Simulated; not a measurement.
# F6AuZn, BLYP: a self-consistent calculation at fixed positions

Program: an electronic-structure code (development build), plane waves with its own PAW datasets. The cell is a known structure type with other elements put in, then strained and with its atoms displaced. It was generated, and needn't be a real material.

## Input

Lengths are in Å, energies in eV and positions fractional. Keys for the starting density, mixing and convergence are left out.

```yaml
crystal:
  lattice:
    - [2.418671, 4.380422, 0.011271]
    - [-2.381724, 4.359091, 0.048821]
    - [-0.046932, -2.881187, 4.491347]
  atoms:
    - { symbol: F, position: [0.276891, 0.587062, 0.757398] }
    - { symbol: F, position: [0.902383, 0.232597, 0.763606] }
    - { symbol: F, position: [0.580869, 0.879585, 0.746626] }
    - { symbol: F, position: [0.723685, 0.435547, 0.252672] }
    - { symbol: F, position: [0.105691, 0.761616, 0.220125] }
    - { symbol: F, position: [0.427445, 0.056775, 0.200413] }
    - { symbol: Au, position: [0.978019, 0.055433, 0.050387] }
    - { symbol: Zn, position: [0.52655, 0.495926, 0.545582] }
kpoints:
  mp_grid: { grid: [5, 5, 4], shift: [0.5, 0.0, 0.5] }
magnetization:
  spin_polarized: false
scf:
  occupations: { method: fermi_dirac }
  lower_state_search: "off"
hamiltonian:
  pseudopotentials: { kind: paw }
  xc: blyp
basis:
  ecutwfc: 420
```

## Result

- Free energy: -21360.8303 eV per cell, -2670.1038 eV per atom (its zero depends on the PAW datasets)
- Energy extrapolated to zero smearing: -21360.7732 eV per cell
- Valence electrons: 73
- k-points at the start of the run: 50
- Spin: not polarised

Electrons near each atom are the smooth valence density's integral over a sphere (radii in Å: F 0.96, Au 1.40, Zn 1.40). The spheres may overlap, only waves up to 11 Å⁻¹ are summed, and the values aren't ionic charges.

| Atom | Electrons |
|---|---|
| F 1 | 6.70 |
| F 2 | 6.80 |
| F 3 | 6.72 |
| F 4 | 6.81 |
| F 5 | 6.85 |
| F 6 | 6.67 |
| Au 7 | 18.85 |
| Zn 8 | 12.38 |

Long-wave Fourier components of the smooth valence density, as its integral over the cell times exp(-iG·r), in electrons:

| h k l | d, Å | Re | Im |
|---|---|---|---|
| 0 0 1 | 4.511 | 8.23 | -1.26 |
| 1 1 -1 | 4.141 | 3.93 | 0.12 |
| 0 1 0 | 4.027 | 4.11 | -2.07 |
| 1 0 0 | 4.023 | 1.28 | 3.46 |
| 1 1 0 | 3.694 | 25.2 | -6.64 |
| 1 0 -1 | 3.594 | 21.0 | 5.07 |
| 0 1 -1 | 3.531 | 22.8 | 2.79 |
| 0 1 1 | 2.659 | 17.1 | -8.64 |
| 1 1 -2 | 2.657 | 11.5 | 7.03 |
| 1 0 1 | 2.631 | 16.1 | -6.52 |
| 2 1 -1 | 2.500 | 6.79 | 2.54 |
| 1 2 -1 | 2.481 | -2.14 | -1.61 |
| 1 -1 0 | 2.400 | 3.02 | 3.97 |
| 1 1 1 | 2.315 | 0.70 | -0.53 |

This state isn't known to be the ground state.
